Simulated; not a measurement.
# Ni2As4, r2SCAN: a self-consistent calculation at fixed positions

Program: an electronic-structure code (development build), plane waves with its own PAW datasets. The cell is disordered. It was generated, and needn't be a real material.

## Input

Lengths are in Å, energies in eV and positions fractional. Keys for the starting density, mixing and convergence are left out.

```yaml
crystal:
  lattice:
    - [5.346966, -0.063771, 0.329574]
    - [-0.238632, 4.293261, -0.394946]
    - [-0.645452, 0.181704, 4.426666]
  atoms:
    - { symbol: Ni, position: [0.521895, 0.515146, 0.046697] }
    - { symbol: Ni, position: [0.079683, 0.344758, 0.20329] }
    - { symbol: As, position: [0.420743, 0.012377, 0.462816] }
    - { symbol: As, position: [0.143549, 0.83834, 0.885553] }
    - { symbol: As, position: [0.832067, 0.341503, 0.678311] }
    - { symbol: As, position: [0.871542, 0.83509, 0.381198] }
kpoints:
  mp_grid: { grid: [4, 4, 4], shift: [0.0, 0.5, 0.5] }
magnetization:
  spin_polarized: false
scf:
  occupations: { method: methfessel_paxton, width: 0.0119 }
  lower_state_search: "off"
hamiltonian:
  pseudopotentials: { kind: paw }
  xc: r2scan
basis:
  ecutwfc: 500
```

## Result

- Free energy: -31146.0504 eV per cell, -5191.0084 eV per atom (its zero depends on the PAW datasets)
- Energy extrapolated to zero smearing: -31146.0504 eV per cell
- Valence electrons: 96
- k-points at the start of the run: 32
- Spin: not polarised

Electrons near each atom are the smooth valence density's integral over a sphere (radii in Å: Ni 1.38, As 1.40). The spheres may overlap, only waves up to 11 Å⁻¹ are summed, and the values aren't ionic charges.

| Atom | Electrons |
|---|---|
| Ni 1 | 17.36 |
| Ni 2 | 17.65 |
| As 3 | 13.97 |
| As 4 | 14.11 |
| As 5 | 14.18 |
| As 6 | 14.27 |

Long-wave Fourier components of the smooth valence density, as the integral over the cell of the density times exp(-iG·r), in electrons:

| h k l | d, Å | Re | Im |
|---|---|---|---|
| 1 0 0 | 5.323 | 10.1 | -1.35 |
| 0 0 1 | 4.456 | 2.60 | -11.6 |
| 0 1 0 | 4.301 | -6.29 | -1.85 |
| 1 0 -1 | 3.573 | 1.38 | -9.95 |
| 1 -1 0 | 3.478 | 0.03 | -5.45 |
| 1 0 1 | 3.280 | -8.28 | -12.7 |
| 1 1 0 | 3.227 | 4.04 | -12.0 |
| 0 1 -1 | 3.173 | -20.1 | -1.48 |
| 0 1 1 | 3.022 | -25.2 | 6.53 |
| 1 -1 -1 | 2.766 | -1.26 | 21.1 |
| 1 1 -1 | 2.732 | 18.6 | -24.3 |
| 1 -1 1 | 2.719 | 30.5 | -14.1 |
| 2 0 0 | 2.662 | 17.0 | 1.62 |
| 1 1 1 | 2.510 | 27.7 | 17.0 |

This state isn't known to be the ground state. Spin polarisation was switched off, and a magnetic state may lie much lower.
